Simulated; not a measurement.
# Cl15Au8, r2SCAN: a self-consistent calculation at fixed positions

Program: an electronic-structure code (development build), plane waves with its own PAW datasets. The cell is a crystal's, with a point defect. It was generated, and needn't be a real material.

## Input

Lengths are in Å, energies in eV and positions fractional. Keys for the starting density, mixing and convergence are left out.

```yaml
crystal:
  lattice:
    - [6.983655, 0.104747, 0.064235]
    - [-1.657748, 6.230831, 6.32545]
    - [-2.241332, -7.275045, 6.40875]
  atoms:
    - { symbol: Cl, position: [0.288462, 0.698568, 0.451127] }
    - { symbol: Cl, position: [0.307847, 0.181585, 0.000909] }
    - { symbol: Cl, position: [0.696399, 0.822397, 0.015639] }
    - { symbol: Cl, position: [0.698751, 0.304733, 0.543437] }
    - { symbol: Au, position: [0.033837, 0.306505, 0.047231] }
    - { symbol: Au, position: [0.099671, 0.784796, 0.594819] }
    - { symbol: Au, position: [0.935106, 0.218978, 0.430482] }
    - { symbol: Au, position: [0.904034, 0.676515, 0.928273] }
    - { symbol: Cl, position: [0.785116, 0.676492, 0.399098] }
    - { symbol: Cl, position: [0.820853, 0.177965, 0.904953] }
    - { symbol: Cl, position: [0.205769, 0.814037, 0.100898] }
    - { symbol: Cl, position: [0.158447, 0.327057, 0.613536] }
    - { symbol: Cl, position: [0.340508, 0.438219, 0.230909] }
    - { symbol: Cl, position: [0.402792, 0.92523, 0.726899] }
    - { symbol: Cl, position: [0.62851, 0.083799, 0.253766] }
    - { symbol: Cl, position: [0.623226, 0.563442, 0.757493] }
    - { symbol: Cl, position: [0.893287, 0.418166, 0.162344] }
    - { symbol: Cl, position: [0.926522, 0.912145, 0.688241] }
    - { symbol: Cl, position: [0.106078, 0.066249, 0.324272] }
    - { symbol: Au, position: [0.465339, 0.871228, 0.366218] }
    - { symbol: Au, position: [0.464508, 0.389068, 0.881553] }
    - { symbol: Au, position: [0.520163, 0.621599, 0.129735] }
    - { symbol: Au, position: [0.511021, 0.130495, 0.637194] }
kpoints:
  mp_grid: { grid: [3, 2, 2], shift: [0.5, 0.0, 0.0] }
magnetization:
  spin_polarized: false
scf:
  occupations: { method: fermi_dirac }
  lower_state_search: "off"
hamiltonian:
  pseudopotentials: { kind: paw }
  xc: r2scan
total_charge: 1
basis:
  ecutwfc: 500
```

## Result

- Free energy: -121568.7364 eV per cell, -5285.5972 eV per atom (its zero depends on the PAW datasets)
- Energy extrapolated to zero smearing: -121568.5904 eV per cell
- Valence electrons: 256
- k-points at the start of the run: 8
- Spin: not polarised

Electrons near each atom are the smooth valence density's integral over a sphere (radii in Å: Cl 1.28, Au 1.40). The spheres may overlap, only waves up to 11 Å⁻¹ are summed, and the values aren't ionic charges.

| Atom | Electrons |
|---|---|
| Cl 1 | 6.42 |
| Cl 2 | 6.14 |
| Cl 3 | 6.15 |
| Cl 4 | 6.29 |
| Au 5 | 18.41 |
| Au 6 | 17.92 |
| Au 7 | 17.84 |
| Au 8 | 17.66 |
| Cl 9 | 6.06 |
| Cl 10 | 6.56 |
| Cl 11 | 6.10 |
| Cl 12 | 6.26 |
| Cl 13 | 6.21 |
| Cl 14 | 6.36 |
| Cl 15 | 6.13 |
| Cl 16 | 6.25 |
| Cl 17 | 6.49 |
| Cl 18 | 6.31 |
| Cl 19 | 6.14 |
| Au 20 | 17.82 |
| Au 21 | 17.71 |
| Au 22 | 17.70 |
| Au 23 | 17.96 |

Long-wave Fourier components of the smooth valence density, as its integral over the cell times exp(-iG·r), in electrons:

| h k l | d, Å | Re | Im |
|---|---|---|---|
| 0 0 1 | 9.670 | 2.99 | -1.75 |
| 0 1 0 | 8.894 | -2.80 | -2.55 |
| 0 1 -1 | 6.724 | -49.3 | -6.04 |
| 1 0 0 | 6.693 | -7.54 | 1.88 |
| 0 1 1 | 6.381 | -37.1 | 0.54 |
| 1 0 -1 | 6.233 | 1.71 | 9.40 |
| 1 -1 0 | 5.861 | -5.10 | 1.94 |
| 1 -1 -1 | 5.443 | -8.77 | -3.97 |
| 1 0 1 | 4.982 | -3.63 | 8.46 |
| 1 1 0 | 4.950 | 2.68 | -15.1 |
| 0 0 2 | 4.835 | 29.2 | -6.30 |
| 1 1 -1 | 4.822 | 28.7 | -0.12 |
| 1 -1 1 | 4.669 | 89.6 | 7.75 |
| 1 0 -2 | 4.448 | 57.2 | 4.19 |

This state isn't known to be the ground state.
